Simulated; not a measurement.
# Hg8Cl8, a composed functional: a self-consistent calculation at fixed positions

Program: an electronic-structure code (development build), plane waves with its own PAW datasets. The cell is a known structure type with other elements put in, at an estimated volume, with no exact symmetry. It was generated, and needn't be a real material.

## Input

Lengths are in Å, energies in eV and positions fractional. Keys for the starting density, mixing and convergence are left out.

```yaml
crystal:
  lattice:
    - [0.02890041, 6.25852649, 0.02433582]
    - [6.3688735, -3.10000884, -0.00057419]
    - [2.6994834, -0.0251297, -9.71253911]
  atoms:
    - { symbol: Hg, position: [0.498982, 0.47925, 0.014532] }
    - { symbol: Hg, position: [0.967713, 0.503097, 0.481051] }
    - { symbol: Hg, position: [0.608636, 0.017057, 0.755247] }
    - { symbol: Hg, position: [0.424398, 0.006646, 0.252679] }
    - { symbol: Hg, position: [0.167035, 0.905157, 0.878855] }
    - { symbol: Hg, position: [0.240608, 0.088324, 0.619074] }
    - { symbol: Hg, position: [0.83829, 0.099488, 0.10614] }
    - { symbol: Hg, position: [0.785504, 0.899151, 0.414594] }
    - { symbol: Cl, position: [0.263317, 0.1551, 0.046448] }
    - { symbol: Cl, position: [0.130866, 0.844934, 0.428608] }
    - { symbol: Cl, position: [0.751319, 0.879588, 0.928225] }
    - { symbol: Cl, position: [0.863212, 0.154757, 0.571275] }
    - { symbol: Cl, position: [0.476534, 0.380945, 0.35893] }
    - { symbol: Cl, position: [0.143028, 0.610762, 0.136324] }
    - { symbol: Cl, position: [0.473536, 0.60927, 0.637673] }
    - { symbol: Cl, position: [0.879843, 0.354875, 0.840929] }
kpoints:
  mp_grid: { grid: [3, 3, 2], shift: [0.0, 0.5, 0.5] }
magnetization:
  spin_polarized: false
scf:
  occupations: { method: fermi_dirac, width: 0.0231 }
  lower_state_search: "off"
hamiltonian:
  pseudopotentials: { kind: paw }
  xc:
    exchange: { pbe: { weight: 1.0, kappa: 1.148, mu: 0.1477 } }
    correlation: pbe
basis:
  ecutwfc: 420
```

## Result

- Free energy: -118096.3990 eV per cell, -7381.0249 eV per atom (its zero depends on the PAW datasets)
- Energy extrapolated to zero smearing: -118096.3966 eV per cell
- Valence electrons: 216
- k-points at the start of the run: 9
- Spin: not polarised

Electrons near each atom are the smooth valence density's integral over a sphere (radii in Å: Hg 1.40, Cl 1.28). The spheres may overlap, only waves up to 11 Å⁻¹ are summed, and the values aren't ionic charges.

| Atom | Electrons |
|---|---|
| Hg 1 | 18.79 |
| Hg 2 | 18.88 |
| Hg 3 | 19.03 |
| Hg 4 | 18.72 |
| Hg 5 | 18.67 |
| Hg 6 | 18.65 |
| Hg 7 | 18.59 |
| Hg 8 | 18.68 |
| Cl 9 | 6.61 |
| Cl 10 | 6.71 |
| Cl 11 | 6.50 |
| Cl 12 | 6.62 |
| Cl 13 | 6.12 |
| Cl 14 | 6.13 |
| Cl 15 | 6.14 |
| Cl 16 | 6.19 |

Long-wave Fourier components of the smooth valence density, as the integral over the cell of the density times exp(-iG·r), in electrons:

| h k l | d, Å | Re | Im |
|---|---|---|---|
| 0 0 1 | 9.717 | -1.39 | 1.99 |
| 0 1 0 | 6.153 | 54.8 | -5.79 |
| 0 1 1 | 5.965 | 2.05 | 2.10 |
| 1 0 0 | 5.603 | -3.23 | 3.39 |
| 1 -1 0 | 5.554 | -5.88 | -4.09 |
| 1 0 1 | 5.113 | -12.1 | -2.64 |
| 1 -1 -1 | 5.109 | 4.25 | 4.39 |
| 0 0 2 | 4.859 | 22.0 | 1.71 |
| 0 1 -1 | 4.667 | -0.47 | -14.2 |
| 1 0 -1 | 4.630 | -25.5 | -5.46 |
| 1 -1 1 | 4.578 | 16.1 | 4.19 |
| 0 1 2 | 4.429 | -72.4 | 4.55 |
| 1 -1 -2 | 3.911 | 18.6 | 4.28 |
| 1 0 2 | 3.898 | 20.3 | 14.3 |

This state isn't known to be the ground state.
